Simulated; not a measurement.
# Nd4Sb3Au4, a composed functional: a self-consistent calculation at fixed positions

Program: an electronic-structure code (development build), plane waves with its own PAW datasets. The cell is a crystal's, with a point defect. It was generated, and needn't be a real material.

## Input

Lengths are in Å, energies in eV and positions fractional. Keys for the starting density, mixing and convergence are left out.

```yaml
crystal:
  lattice:
    - [2.35359, 4.116282, -0.006881]
    - [-4.734504, 0.01577, -0.019446]
    - [0.069962, -0.06898, 16.991828]
  atoms:
    - { symbol: Nd, position: [0.958348, 0.963071, 0.001187] }
    - { symbol: Nd, position: [0.014981, 0.986832, 0.516896] }
    - { symbol: Sb, position: [0.326847, 0.691547, 0.590015] }
    - { symbol: Sb, position: [0.734156, 0.398537, 0.386299] }
    - { symbol: Sb, position: [0.386065, 0.695259, 0.88854] }
    - { symbol: Au, position: [0.740047, 0.330761, 0.647558] }
    - { symbol: Au, position: [0.311928, 0.621868, 0.178064] }
    - { symbol: Au, position: [0.714156, 0.432858, 0.858373] }
    - { symbol: Au, position: [0.349165, 0.607082, 0.310446] }
    - { symbol: Nd, position: [0.976868, 0.018183, 0.255534] }
    - { symbol: Nd, position: [0.02206, 0.004101, 0.751858] }
kpoints:
  mp_grid: { grid: [5, 5, 1], shift: [0.0, 0.0, 0.0] }
magnetization:
  spin_polarized: false
scf:
  occupations: { method: gaussian, width: 0.1488 }
  lower_state_search: "off"
hamiltonian:
  pseudopotentials: { kind: paw }
  xc: { exchange: { slater: 0.3, pbe: 0.7 }, correlation: lyp }
basis:
  ecutwfc: 420
```

## Result

- Free energy: -100329.5510 eV per cell, -9120.8683 eV per atom (its zero depends on the PAW datasets)
- Energy extrapolated to zero smearing: -100328.9548 eV per cell
- Valence electrons: 177
- k-points at the start of the run: 13
- Spin: not polarised

Electrons near each atom are the smooth valence density's integral over a sphere (radii in Å: Nd 1.40, Sb 1.40, Au 1.40). The spheres may overlap, only waves up to 11 Å⁻¹ are summed, and the values aren't ionic charges.

| Atom | Electrons |
|---|---|
| Nd 1 | 11.44 |
| Nd 2 | 11.57 |
| Sb 3 | 13.33 |
| Sb 4 | 13.15 |
| Sb 5 | 13.30 |
| Au 6 | 17.88 |
| Au 7 | 18.11 |
| Au 8 | 17.96 |
| Au 9 | 18.30 |
| Nd 10 | 11.65 |
| Nd 11 | 11.45 |

Long-wave Fourier components of the smooth valence density, as its integral over the cell times exp(-iG·r), in electrons:

| h k l | d, Å | Re | Im |
|---|---|---|---|
| 0 0 1 | 16.991 | -10.8 | 4.36 |
| 0 0 2 | 8.495 | -22.7 | 11.8 |
| 0 0 3 | 5.664 | 2.86 | 39.6 |
| 0 0 4 | 4.248 | -21.4 | -5.92 |
| 1 0 0 | 4.124 | 2.41 | -0.99 |
| 0 1 0 | 4.118 | -23.5 | 16.3 |
| 1 -1 0 | 4.094 | -3.04 | 15.0 |
| 1 0 -1 | 4.015 | 23.3 | -6.88 |
| 0 1 -1 | 4.012 | -12.5 | 4.19 |
| 1 0 1 | 4.000 | -28.1 | -0.76 |
| 0 1 1 | 3.992 | 16.9 | 16.5 |
| 1 -1 1 | 3.983 | 39.4 | -2.07 |
| 1 -1 -1 | 3.978 | -18.1 | 14.1 |
| 1 0 -2 | 3.722 | 20.4 | 16.0 |

This state isn't known to be the ground state.
